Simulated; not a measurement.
# KPt2Se4Sb, r2SCAN: a self-consistent calculation at fixed positions

Program: an electronic-structure code (development build), plane waves with its own PAW datasets. The cell is a known structure type with other elements put in, then strained and with its atoms displaced. It was generated, and needn't be a real material.

## Input

Lengths are in Å, energies in eV and positions fractional. Keys for the starting density, mixing and convergence are left out.

```yaml
crystal:
  lattice:
    - [-3.561747, 3.530275, 4.238683]
    - [3.567106, -3.640374, 4.332905]
    - [3.494378, 3.573005, -4.328532]
  atoms:
    - { symbol: K, position: [0.978669, 0.988054, 0.985957] }
    - { symbol: Pt, position: [0.73236, 0.238413, 0.453446] }
    - { symbol: Pt, position: [0.221753, 0.762394, 0.482383] }
    - { symbol: Se, position: [0.830429, 0.443404, 0.993566] }
    - { symbol: Se, position: [0.535182, 0.496309, 0.389339] }
    - { symbol: Se, position: [0.450868, 0.849899, 0.980761] }
    - { symbol: Se, position: [0.110049, 0.126433, 0.553657] }
    - { symbol: Sb, position: [0.486821, 0.496766, 0.984782] }
kpoints:
  mp_grid: { grid: [4, 4, 4], shift: [0.0, 0.0, 0.0] }
magnetization:
  spin_polarized: false
scf:
  occupations: { method: fermi_dirac }
  lower_state_search: "off"
hamiltonian:
  pseudopotentials: { kind: paw }
  xc: r2scan
basis:
  ecutwfc: 500
```

## Result

- Free energy: -55028.7287 eV per cell, -6878.5911 eV per atom (its zero depends on the PAW datasets)
- Energy extrapolated to zero smearing: -55028.6852 eV per cell
- Valence electrons: 124
- k-points at the start of the run: 36
- Spin: not polarised

Electrons near each atom are the smooth valence density's integral over a sphere (radii in Å: K 1.40, Pt 1.40, Se 1.40, Sb 1.40). The spheres may overlap, only waves up to 11 Å⁻¹ are summed, and the values aren't ionic charges.

| Atom | Electrons |
|---|---|
| K 1 | 7.84 |
| Pt 2 | 16.90 |
| Pt 3 | 16.78 |
| Se 4 | 15.14 |
| Se 5 | 15.10 |
| Se 6 | 15.11 |
| Se 7 | 15.09 |
| Sb 8 | 13.33 |

Long-wave Fourier components of the smooth valence density, as its integral over the cell times exp(-iG·r), in electrons:

| h k l | d, Å | Re | Im |
|---|---|---|---|
| 0 1 -1 | 5.537 | -9.94 | 4.08 |
| 0 1 0 | 5.452 | -11.9 | -3.55 |
| 1 0 -1 | 5.447 | -19.9 | 3.83 |
| 1 0 0 | 5.400 | -13.4 | 2.22 |
| 1 -1 0 | 5.055 | -5.03 | -5.95 |
| 0 0 1 | 4.960 | -6.49 | -6.24 |
| 1 1 -1 | 4.285 | -31.5 | -0.01 |
| 1 -1 1 | 3.550 | -2.65 | 6.26 |
| 1 -1 -1 | 3.530 | 4.07 | 3.50 |
| 0 2 -1 | 3.299 | 31.9 | 31.3 |
| 1 1 -2 | 3.270 | 36.0 | -47.2 |
| 2 0 -1 | 3.239 | 31.1 | 39.1 |
| 1 1 0 | 3.215 | 44.0 | -30.2 |
| 1 -2 1 | 3.018 | 7.74 | 13.8 |

This state isn't known to be the ground state.
